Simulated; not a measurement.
# VHGeCa, a composed functional: a self-consistent calculation at fixed positions

Program: an electronic-structure code (development build), plane waves with its own PAW datasets. The cell is a known structure type with other elements put in, at an estimated volume. It was generated, and needn't be a real material.

## Input

Lengths are in Å, energies in eV and positions fractional. Keys for the starting density, mixing and convergence are left out.

```yaml
crystal:
  lattice:
    - [2.031188, 3.518115, 0.0]
    - [-2.031188, 3.518115, 0.0]
    - [0.0, 0.0, 4.697143]
  atoms:
    - { symbol: V, position: [0.6667, 0.6666, 0.5652] }
    - { symbol: H, position: [0.6667, 0.6666, 0.9293] }
    - { symbol: Ge, position: [0.3333, 0.3334, 0.4243] }
    - { symbol: Ca, position: [0.0, 0.0, 0.0] }
kpoints:
  mp_grid: { grid: [3, 3, 2], shift: [0, 0, 0] }
magnetization:
  spin_polarized: false
scf:
  occupations: { method: fermi_dirac }
hamiltonian:
  pseudopotentials: { kind: paw }
  xc:
    exchange: pbe
    correlation: pbe
    exx: [{ coeff: 0.239, omega: 0.523 }, { coeff: 0.11 }]
basis:
  ecutwfc: 420
```

## Result

The hybrid ran on the mesh above. Its free energy and density were then corrected to a 5×5×4 mesh, by adding the change that a PBE run showed between the two meshes.

- Free energy: -9040.6221 eV per cell, -2260.1555 eV per atom (its zero depends on the PAW datasets)
- Valence electrons: 38
- k-points at the start of the run: 8
- Spin: not polarised

Electrons near each atom are the smooth valence density's integral over a sphere (radii in Å: V 1.40, H 0.66, Ge 1.40, Ca 1.40). The spheres may overlap, only waves up to 11 Å⁻¹ are summed, and the values aren't ionic charges.

| Atom | Electrons |
|---|---|
| V 1 | 12.22 |
| H 2 | 0.71 |
| Ge 3 | 13.22 |
| Ca 4 | 8.49 |

Long-wave Fourier components of the smooth valence density, as its integral over the cell times exp(-iG·r), in electrons:

| h k l | d, Å | Re | Im |
|---|---|---|---|
| 0 0 1 | 4.697 | -11.9 | -0.82 |
| 0 1 0 | 3.518 | -3.95 | -0.51 |
| 1 0 0 | 3.518 | -3.94 | -0.51 |
| 1 1 0 | 3.518 | -3.94 | 0.51 |
| 0 1 1 | 2.816 | 6.04 | 1.89 |
| 0 1 -1 | 2.816 | 19.4 | 1.07 |
| 1 0 1 | 2.816 | 6.03 | 1.89 |
| 1 0 -1 | 2.816 | 19.4 | 1.08 |
| 1 1 1 | 2.816 | 19.4 | -1.08 |
| 1 1 -1 | 2.816 | 6.03 | -1.89 |
| 0 0 2 | 2.349 | 14.1 | 2.37 |
| 1 -1 0 | 2.031 | 17.3 | 0.00 |
| 1 2 0 | 2.031 | 17.3 | 0.00 |
| 2 1 0 | 2.031 | 17.3 | 0.00 |

A later search on this cell and these settings reached a state 21 meV per atom lower, so the state above isn't the ground state.
